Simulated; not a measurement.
# YbGe2Al2, ωPBEh: a self-consistent calculation at fixed positions

Program: an electronic-structure code (development build), plane waves with its own PAW datasets. The cell is strained, with displaced atoms. It was generated, and needn't be a real material.

## Input

Lengths are in Å, energies in eV and positions fractional. Keys for the starting density, mixing and convergence are left out.

```yaml
crystal:
  lattice:
    - [2.076072, 3.626742, -0.042496]
    - [-2.106406, 3.644256, -0.049591]
    - [0.012002, -0.089935, 6.929083]
  atoms:
    - { symbol: Yb, position: [0.904702, 0.055421, 0.001395] }
    - { symbol: Ge, position: [0.265531, 0.271329, 0.263618] }
    - { symbol: Ge, position: [0.73008, 0.665164, 0.74298] }
    - { symbol: Al, position: [0.470884, 0.310241, 0.653493] }
    - { symbol: Al, position: [0.765748, 0.601236, 0.357077] }
kpoints:
  mp_grid: { grid: [3, 3, 2], shift: [0, 0, 0] }
magnetization:
  spin_polarized: false
scf:
  occupations: { method: fermi_dirac }
hamiltonian:
  pseudopotentials: { kind: paw }
  xc: wpbeh
basis:
  ecutwfc: 420
```

## Result

The hybrid ran on the mesh above. Its free energy and density were then corrected to a 5×5×3 mesh, by adding the change that a PBE run showed between the two meshes.

- Free energy: -23452.1388 eV per cell, -4690.4278 eV per atom (its zero depends on the PAW datasets)
- Valence electrons: 58
- k-points at the start of the run: 10
- Spin: not polarised

Electrons near each atom are the smooth valence density's integral over a sphere (radii in Å: Yb 1.40, Ge 1.40, Al 1.40). The spheres may overlap, only waves up to 11 Å⁻¹ are summed, and the values aren't ionic charges.

| Atom | Electrons |
|---|---|
| Yb 1 | 22.19 |
| Ge 2 | 13.42 |
| Ge 3 | 13.29 |
| Al 4 | 2.15 |
| Al 5 | 2.54 |

Long-wave Fourier components of the smooth valence density, as its integral over the cell times exp(-iG·r), in electrons:

| h k l | d, Å | Re | Im |
|---|---|---|---|
| 0 0 1 | 6.927 | 17.7 | -0.10 |
| 0 1 0 | 3.638 | 9.08 | -8.02 |
| 1 1 0 | 3.635 | -1.84 | 0.62 |
| 1 0 0 | 3.612 | 11.9 | 10.9 |
| 0 0 2 | 3.464 | -3.51 | 0.62 |
| 1 1 -1 | 3.253 | 10.5 | 2.21 |
| 0 1 -1 | 3.242 | 35.2 | -1.60 |
| 1 0 -1 | 3.216 | 34.1 | 10.9 |
| 0 1 1 | 3.200 | -1.12 | -9.01 |
| 1 0 1 | 3.190 | -4.90 | 8.80 |
| 1 1 1 | 3.185 | 25.5 | 6.39 |
| 1 1 -2 | 2.540 | 30.2 | 8.21 |
| 0 1 -2 | 2.529 | 17.6 | -3.80 |
| 1 0 -2 | 2.513 | 11.8 | 8.18 |

This state isn't known to be the ground state.
